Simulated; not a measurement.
# As2Fe2Li2, r2SCAN: a self-consistent calculation at fixed positions

Program: an electronic-structure code (development build), plane waves with its own PAW datasets. The cell is disordered. It was generated, and needn't be a real material.

## Input

Lengths are in Å, energies in eV and positions fractional. Keys for the starting density, mixing and convergence are left out.

```yaml
crystal:
  lattice:
    - [4.4902, 0.073327, 0.550489]
    - [-0.041053, 4.430719, -0.205356]
    - [-0.987998, 0.530993, 4.968982]
  atoms:
    - { symbol: As, position: [0.707512, 0.296163, 0.976199] }
    - { symbol: As, position: [0.011845, 0.583188, 0.300543] }
    - { symbol: Fe, position: [0.207441, 0.089533, 0.180454] }
    - { symbol: Fe, position: [0.70987, 0.015536, 0.433114] }
    - { symbol: Li, position: [0.40002, 0.732863, 0.780472] }
    - { symbol: Li, position: [0.146135, 0.238549, 0.690124] }
kpoints:
  mp_grid: { grid: [4, 4, 4], shift: [0.0, 0.5, 0.5] }
magnetization:
  spin_polarized: false
scf:
  occupations: { method: fermi_dirac }
  lower_state_search: "off"
hamiltonian:
  pseudopotentials: { kind: paw }
  xc: r2scan
basis:
  ecutwfc: 500
```

## Result

- Free energy: -19107.7207 eV per cell, -3184.6201 eV per atom (its zero depends on the PAW datasets)
- Energy extrapolated to zero smearing: -19107.5782 eV per cell
- Valence electrons: 68
- k-points at the start of the run: 32
- Spin: not polarised

Electrons near each atom are the smooth valence density's integral over a sphere (radii in Å: As 1.40, Fe 1.40, Li 1.40). The spheres may overlap, only waves up to 11 Å⁻¹ are summed, and the values aren't ionic charges.

| Atom | Electrons |
|---|---|
| As 1 | 14.12 |
| As 2 | 14.14 |
| Fe 3 | 15.62 |
| Fe 4 | 15.39 |
| Li 5 | 2.67 |
| Li 6 | 2.98 |

Long-wave Fourier components of the smooth valence density, as its integral over the cell times exp(-iG·r), in electrons:

| h k l | d, Å | Re | Im |
|---|---|---|---|
| 0 0 1 | 5.071 | 1.37 | -24.2 |
| 1 0 0 | 4.513 | 8.77 | 7.88 |
| 0 1 0 | 4.427 | 10.8 | -14.2 |
| 1 0 -1 | 3.499 | 2.86 | 8.13 |
| 0 1 1 | 3.441 | -6.67 | -18.6 |
| 1 0 1 | 3.256 | -8.29 | -17.2 |
| 0 1 -1 | 3.239 | -7.01 | -6.29 |
| 1 1 0 | 3.170 | -3.60 | 3.20 |
| 1 -1 0 | 3.151 | -12.7 | -4.23 |
| 1 -1 -1 | 2.797 | 8.83 | -18.0 |
| 1 1 -1 | 2.696 | 10.1 | -27.7 |
| 1 1 1 | 2.679 | 15.0 | -3.47 |
| 1 -1 1 | 2.571 | -6.69 | -13.8 |
| 0 0 2 | 2.536 | -1.12 | 7.35 |

This state isn't known to be the ground state.
